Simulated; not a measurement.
# CoS4Mo2, r2SCAN: a self-consistent calculation at fixed positions

Program: an electronic-structure code (development build), plane waves with its own PAW datasets. The cell matches entry 2106827 of the Crystallography Open Database, at 0.988 times its volume per atom.

## Input

Lengths are in Å, energies in eV and positions fractional. Keys for the starting density, mixing and convergence are left out.

```yaml
crystal:
  lattice:
    - [6.52015938, 1.63215662, 0.0]
    - [6.52015938, -1.63215662, 0.0]
    - [2.83978317, 0.0, -5.14213507]
  atoms:
    - { symbol: Co, position: [0.0, 0.0, 0.0] }
    - { symbol: S, position: [0.3622, 0.3622, 0.2984] }
    - { symbol: S, position: [0.6378, 0.6378, 0.7016] }
    - { symbol: S, position: [0.1045, 0.1045, 0.2321] }
    - { symbol: S, position: [0.8955, 0.8955, 0.7679] }
    - { symbol: Mo, position: [0.2569, 0.2569, 0.7957] }
    - { symbol: Mo, position: [0.7431, 0.7431, 0.2043] }
kpoints:
  mp_grid: { grid: [6, 6, 4], shift: [0.5, 0.5, 0.0] }
magnetization:
  spin_polarized: true
scf:
  occupations: { method: fermi_dirac }
hamiltonian:
  pseudopotentials: { kind: paw }
  xc: r2scan
basis:
  ecutwfc: 500
```

## Result

- Free energy: -18695.2079 eV per cell, -2670.7440 eV per atom (its zero depends on the PAW datasets)
- Energy extrapolated to zero smearing: -18695.1642 eV per cell
- Valence electrons: 69
- k-points at the start of the run: 45
- Spin: collinear
- Total spin moment of the cell: about 1.9 μB

Electrons near each atom are the smooth valence density's integral over a sphere (radii in Å: Co 1.39, S 1.32, Mo 1.40). The spheres may overlap, only waves up to 11 Å⁻¹ are summed, and the values aren't ionic charges. The spin moments are the program's own, from other spheres that don't overlap.

| Atom | Electrons | Spin moment, μB |
|---|---|---|
| Co 1 | 16.67 | 1.84 |
| S 2 | 5.57 | 0.03 |
| S 3 | 5.57 | 0.03 |
| S 4 | 5.65 | 0.02 |
| S 5 | 5.65 | 0.02 |
| Mo 6 | 12.90 | -0.04 |
| Mo 7 | 12.90 | -0.04 |

Long-wave Fourier components of the smooth valence density, as its integral over the cell times exp(-iG·r), in electrons:

| h k l | d, Å | Re | Im |
|---|---|---|---|
| 1 1 0 | 5.708 | -6.79 | 0.00 |
| 1 1 1 | 5.302 | 7.45 | 0.00 |
| 0 0 1 | 5.142 | 19.8 | 0.00 |
| 2 2 1 | 3.249 | 16.9 | 0.00 |
| 1 1 -1 | 3.139 | 10.0 | 0.00 |
| 0 1 0 | 3.139 | 12.9 | 0.00 |
| 1 0 0 | 3.139 | 12.9 | 0.00 |
| 1 1 2 | 2.935 | 19.6 | 0.00 |
| 2 2 0 | 2.854 | 17.9 | 0.00 |
| 0 1 1 | 2.853 | 21.0 | 0.00 |
| 1 0 1 | 2.853 | 21.0 | 0.00 |
| 2 2 2 | 2.651 | 9.09 | 0.00 |
| 0 0 2 | 2.571 | -5.97 | 0.00 |
| 1 2 1 | 2.571 | -6.72 | 0.00 |

This state isn't known to be the ground state.
